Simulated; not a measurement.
# F6PtCd, PBE: a self-consistent calculation at fixed positions

Program: an electronic-structure code (development build), plane waves with its own PAW datasets. The cell is a known structure type with other elements put in, then strained and with its atoms displaced. It was generated, and needn't be a real material.

## Input

Lengths are in Å, energies in eV and positions fractional. Keys for the starting density, mixing and convergence are left out.

```yaml
crystal:
  lattice:
    - [5.293558, 0.016818, 0.032306]
    - [-2.632214, 4.681385, -0.052317]
    - [0.020396, -3.16544, 4.967561]
  atoms:
    - { symbol: F, position: [0.25369, 0.899333, 0.750735] }
    - { symbol: F, position: [0.882597, 0.108714, 0.758019] }
    - { symbol: F, position: [0.642266, 0.517146, 0.761595] }
    - { symbol: F, position: [0.768185, 0.131787, 0.246477] }
    - { symbol: F, position: [0.138098, 0.897283, 0.253477] }
    - { symbol: F, position: [0.362394, 0.483973, 0.223896] }
    - { symbol: Pt, position: [0.994295, 0.992248, 0.000719] }
    - { symbol: Cd, position: [0.500339, 0.994482, 0.50345] }
kpoints:
  mp_grid: { grid: [4, 5, 4], shift: [0.0, 0.5, 0.0] }
magnetization:
  spin_polarized: false
scf:
  occupations: { method: fermi_dirac }
  lower_state_search: "off"
hamiltonian:
  pseudopotentials: { kind: paw }
  xc: pbe
basis:
  ecutwfc: 420
```

## Result

- Free energy: -25623.8879 eV per cell, -3202.9860 eV per atom (its zero depends on the PAW datasets)
- Energy extrapolated to zero smearing: -25623.8878 eV per cell
- Valence electrons: 80
- k-points at the start of the run: 42
- Spin: not polarised

Electrons near each atom are the smooth valence density's integral over a sphere (radii in Å: F 0.96, Pt 1.40, Cd 1.40). The spheres may overlap, only waves up to 11 Å⁻¹ are summed, and the values aren't ionic charges.

| Atom | Electrons |
|---|---|
| F 1 | 6.70 |
| F 2 | 6.68 |
| F 3 | 6.69 |
| F 4 | 6.68 |
| F 5 | 6.68 |
| F 6 | 6.67 |
| Pt 7 | 17.02 |
| Cd 8 | 18.86 |

Long-wave Fourier components of the smooth valence density, as the integral over the cell of the density times exp(-iG·r), in electrons:

| h k l | d, Å | Re | Im |
|---|---|---|---|
| 0 0 1 | 4.943 | -0.54 | 0.35 |
| 0 1 -1 | 4.491 | -1.84 | -1.24 |
| 1 0 0 | 4.417 | -1.28 | 0.00 |
| 1 -1 0 | 4.368 | -0.21 | 0.01 |
| 1 -1 1 | 3.939 | 34.9 | 0.54 |
| 0 1 0 | 3.935 | 34.6 | 0.15 |
| 1 0 -1 | 3.917 | 33.2 | 1.00 |
| 0 1 -2 | 2.930 | 17.7 | 1.06 |
| 1 0 1 | 2.896 | 17.5 | -0.15 |
| 1 -1 -1 | 2.860 | 18.9 | -0.19 |
| 1 1 -1 | 2.699 | 8.72 | 3.21 |
| 1 -2 1 | 2.684 | 7.41 | -1.32 |
| 2 -1 0 | 2.647 | 7.99 | 0.76 |
| 1 -1 2 | 2.513 | -3.01 | 0.81 |

This state isn't known to be the ground state.
